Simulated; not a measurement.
# Rb2Te2Au2, PBE: a self-consistent calculation at fixed positions

Program: an electronic-structure code (development build), plane waves with its own PAW datasets. The cell is strained, with displaced atoms. It was generated, and needn't be a real material.

## Input

Lengths are in Å, energies in eV and positions fractional. Keys for the starting density, mixing and convergence are left out.

```yaml
crystal:
  lattice:
    - [4.646321, -0.060036, 0.013598]
    - [-2.375153, 4.014349, -0.014786]
    - [0.03014, -0.020444, 10.469125]
  atoms:
    - { symbol: Rb, position: [0.967493, 0.983234, 0.986508] }
    - { symbol: Rb, position: [0.031572, 0.998604, 0.507022] }
    - { symbol: Te, position: [0.335475, 0.636996, 0.766675] }
    - { symbol: Te, position: [0.636753, 0.277587, 0.234251] }
    - { symbol: Au, position: [0.276591, 0.68252, 0.230731] }
    - { symbol: Au, position: [0.680116, 0.374973, 0.740699] }
kpoints:
  mp_grid: { grid: [5, 5, 2], shift: [0.5, 0.5, 0.0] }
magnetization:
  spin_polarized: false
scf:
  occupations: { method: fermi_dirac }
  lower_state_search: "off"
hamiltonian:
  pseudopotentials: { kind: paw }
  xc: pbe
basis:
  ecutwfc: 420
```

## Result

- Free energy: -46796.3131 eV per cell, -7799.3855 eV per atom (its zero depends on the PAW datasets)
- Energy extrapolated to zero smearing: -46796.3126 eV per cell
- Valence electrons: 88
- k-points at the start of the run: 26
- Spin: not polarised

Electrons near each atom are the smooth valence density's integral over a sphere (radii in Å: Rb 1.40, Te 1.40, Au 1.40). The spheres may overlap, only waves up to 11 Å⁻¹ are summed, and the values aren't ionic charges.

| Atom | Electrons |
|---|---|
| Rb 1 | 7.49 |
| Rb 2 | 7.46 |
| Te 3 | 14.28 |
| Te 4 | 14.35 |
| Au 5 | 18.04 |
| Au 6 | 17.96 |

Long-wave Fourier components of the smooth valence density, as the integral over the cell of the density times exp(-iG·r), in electrons:

| h k l | d, Å | Re | Im |
|---|---|---|---|
| 0 0 1 | 10.469 | 4.24 | 1.12 |
| 0 0 2 | 5.234 | -44.2 | -5.06 |
| 1 -1 0 | 4.059 | -16.8 | -4.11 |
| 0 1 0 | 3.983 | -14.4 | 0.94 |
| 1 0 0 | 3.968 | -11.0 | -2.30 |
| 1 -1 1 | 3.793 | -0.61 | 14.6 |
| 1 -1 -1 | 3.776 | -3.62 | -7.33 |
| 0 1 -1 | 3.728 | -3.95 | 11.1 |
| 0 1 1 | 3.718 | 1.74 | -6.30 |
| 1 0 1 | 3.714 | -9.34 | -1.77 |
| 1 0 -1 | 3.707 | 6.81 | 0.88 |
| 0 0 3 | 3.490 | -8.75 | 1.27 |
| 1 -1 2 | 3.218 | 29.0 | 6.65 |
| 1 -1 -2 | 3.197 | 35.5 | -1.16 |

This state isn't known to be the ground state.
